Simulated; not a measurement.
# Rh2K2F8, a composed functional: a self-consistent calculation at fixed positions

Program: an electronic-structure code (development build), plane waves with its own PAW datasets. The cell is a known structure type with other elements put in, then strained and with its atoms displaced. It was generated, and needn't be a real material.

## Input

Lengths are in Å, energies in eV and positions fractional. Keys for the starting density, mixing and convergence are left out.

```yaml
crystal:
  lattice:
    - [-0.026458, 5.897414, 0.075581]
    - [5.821734, -0.026458, 0.037241]
    - [2.854511, 2.847951, -6.615354]
  atoms:
    - { symbol: Rh, position: [0.004296, 0.984781, 0.991862] }
    - { symbol: Rh, position: [0.751126, 0.256965, 0.49709] }
    - { symbol: K, position: [0.495385, 0.481268, 0.008745] }
    - { symbol: K, position: [0.243391, 0.737448, 0.505032] }
    - { symbol: F, position: [0.226103, 0.315446, 0.849106] }
    - { symbol: F, position: [0.068999, 0.18104, 0.362073] }
    - { symbol: F, position: [0.950288, 0.82977, 0.856997] }
    - { symbol: F, position: [0.577724, 0.440828, 0.342493] }
    - { symbol: F, position: [0.56243, 0.922298, 0.642672] }
    - { symbol: F, position: [0.674493, 0.037685, 0.130147] }
    - { symbol: F, position: [0.801104, 0.429782, 0.620986] }
    - { symbol: F, position: [0.149478, 0.805862, 0.149702] }
kpoints:
  mp_grid: { grid: [4, 4, 3], shift: [0.5, 0.0, 0.5] }
magnetization:
  spin_polarized: false
scf:
  occupations: { method: gaussian, width: 0.0571 }
  lower_state_search: "off"
hamiltonian:
  pseudopotentials: { kind: paw }
  xc: { exchange: { rpw86: 0.33, rpbe: 0.67 }, correlation: pbe }
basis:
  ecutwfc: 420
```

## Result

- Free energy: -22429.3456 eV per cell, -1869.1121 eV per atom (its zero depends on the PAW datasets)
- Energy extrapolated to zero smearing: -22429.3084 eV per cell
- Valence electrons: 108
- k-points at the start of the run: 24
- Spin: not polarised

Electrons near each atom are the smooth valence density's integral over a sphere (radii in Å: Rh 1.40, K 1.40, F 0.96). The spheres may overlap, only waves up to 11 Å⁻¹ are summed, and the values aren't ionic charges.

| Atom | Electrons |
|---|---|
| Rh 1 | 17.19 |
| Rh 2 | 17.01 |
| K 3 | 7.81 |
| K 4 | 7.80 |
| F 5 | 6.68 |
| F 6 | 6.69 |
| F 7 | 6.82 |
| F 8 | 6.71 |
| F 9 | 6.68 |
| F 10 | 6.68 |
| F 11 | 6.83 |
| F 12 | 6.76 |

Long-wave Fourier components of the smooth valence density, as its integral over the cell times exp(-iG·r), in electrons:

| h k l | d, Å | Re | Im |
|---|---|---|---|
| 0 0 1 | 6.670 | -0.49 | -0.22 |
| 1 0 0 | 5.445 | 11.6 | 11.6 |
| 0 1 0 | 5.361 | 11.5 | -10.3 |
| 1 0 1 | 5.341 | 11.4 | -12.5 |
| 0 1 1 | 5.310 | 13.1 | 13.8 |
| 1 -1 0 | 4.162 | 2.78 | -4.08 |
| 1 1 1 | 4.123 | -1.40 | 3.89 |
| 1 0 -1 | 3.595 | 12.7 | -15.8 |
| 0 1 -1 | 3.556 | 17.4 | 15.1 |
| 1 1 0 | 3.551 | 35.2 | 3.44 |
| 1 -1 -1 | 3.545 | 37.7 | -2.80 |
| 1 -1 1 | 3.517 | 34.5 | -1.23 |
| 0 1 2 | 3.511 | 16.6 | -13.3 |
| 1 0 2 | 3.506 | 17.9 | 18.7 |

This state isn't known to be the ground state.
